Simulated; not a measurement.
# Cl2Y2, PBE: a self-consistent calculation at fixed positions

Program: an electronic-structure code (development build), plane waves with its own PAW datasets. The cell matches entry 4344519 of the Crystallography Open Database, at 1.001 times its volume per atom.

## Input

Lengths are in Å, energies in eV and positions fractional. Keys for the starting density, mixing and convergence are left out.

```yaml
crystal:
  lattice:
    - [3.753279, 0.0, 0.0]
    - [-1.87664, 3.250438, 0.0]
    - [0.0, -2.166955, 9.177394]
  atoms:
    - { symbol: Cl, position: [0.3883, 0.7766, 0.1649] }
    - { symbol: Cl, position: [0.6117, 0.2234, 0.8351] }
    - { symbol: "Y", position: [0.21683, 0.43366, 0.65049] }
    - { symbol: "Y", position: [0.78317, 0.56634, 0.34951] }
kpoints:
  mp_grid: { grid: [6, 6, 2], shift: [0.0, 0.0, 0.0] }
magnetization:
  spin_polarized: false
scf:
  occupations: { method: fermi_dirac }
  lower_state_search: "off"
hamiltonian:
  pseudopotentials: { kind: paw }
  xc: pbe
basis:
  ecutwfc: 420
```

## Result

- Free energy: -9862.2976 eV per cell, -2465.5744 eV per atom (its zero depends on the PAW datasets)
- Energy extrapolated to zero smearing: -9862.2017 eV per cell
- Valence electrons: 36
- k-points at the start of the run: 26
- Spin: not polarised

Electrons near each atom are the smooth valence density's integral over a sphere (radii in Å: Cl 1.28, Y 1.40). The spheres may overlap, only waves up to 11 Å⁻¹ are summed, and the values aren't ionic charges.

| Atom | Electrons |
|---|---|
| Cl 1 | 6.26 |
| Cl 2 | 6.26 |
| Y 3 | 8.83 |
| Y 4 | 8.83 |

Long-wave Fourier components of the smooth valence density, as its integral over the cell times exp(-iG·r), in electrons:

| h k l | d, Å | Re | Im |
|---|---|---|---|
| 0 0 1 | 9.177 | -5.05 | 0.00 |
| 0 0 2 | 4.589 | -9.51 | 0.00 |
| 0 1 -1 | 3.228 | -3.57 | 0.00 |
| 1 -1 0 | 3.228 | -3.57 | 0.00 |
| 1 0 0 | 3.228 | -3.57 | 0.00 |
| 0 1 0 | 3.163 | -8.79 | 0.00 |
| 1 -1 1 | 3.163 | -8.79 | 0.00 |
| 1 0 -1 | 3.163 | -8.79 | 0.00 |
| 0 0 3 | 3.059 | 2.92 | 0.00 |
| 0 1 -2 | 2.939 | 0.39 | 0.00 |
| 1 0 1 | 2.939 | 0.39 | 0.00 |
| 1 -1 -1 | 2.939 | 0.39 | 0.00 |
| 0 1 1 | 2.799 | 14.2 | 0.00 |
| 1 0 -2 | 2.799 | 14.2 | 0.00 |

This state isn't known to be the ground state.
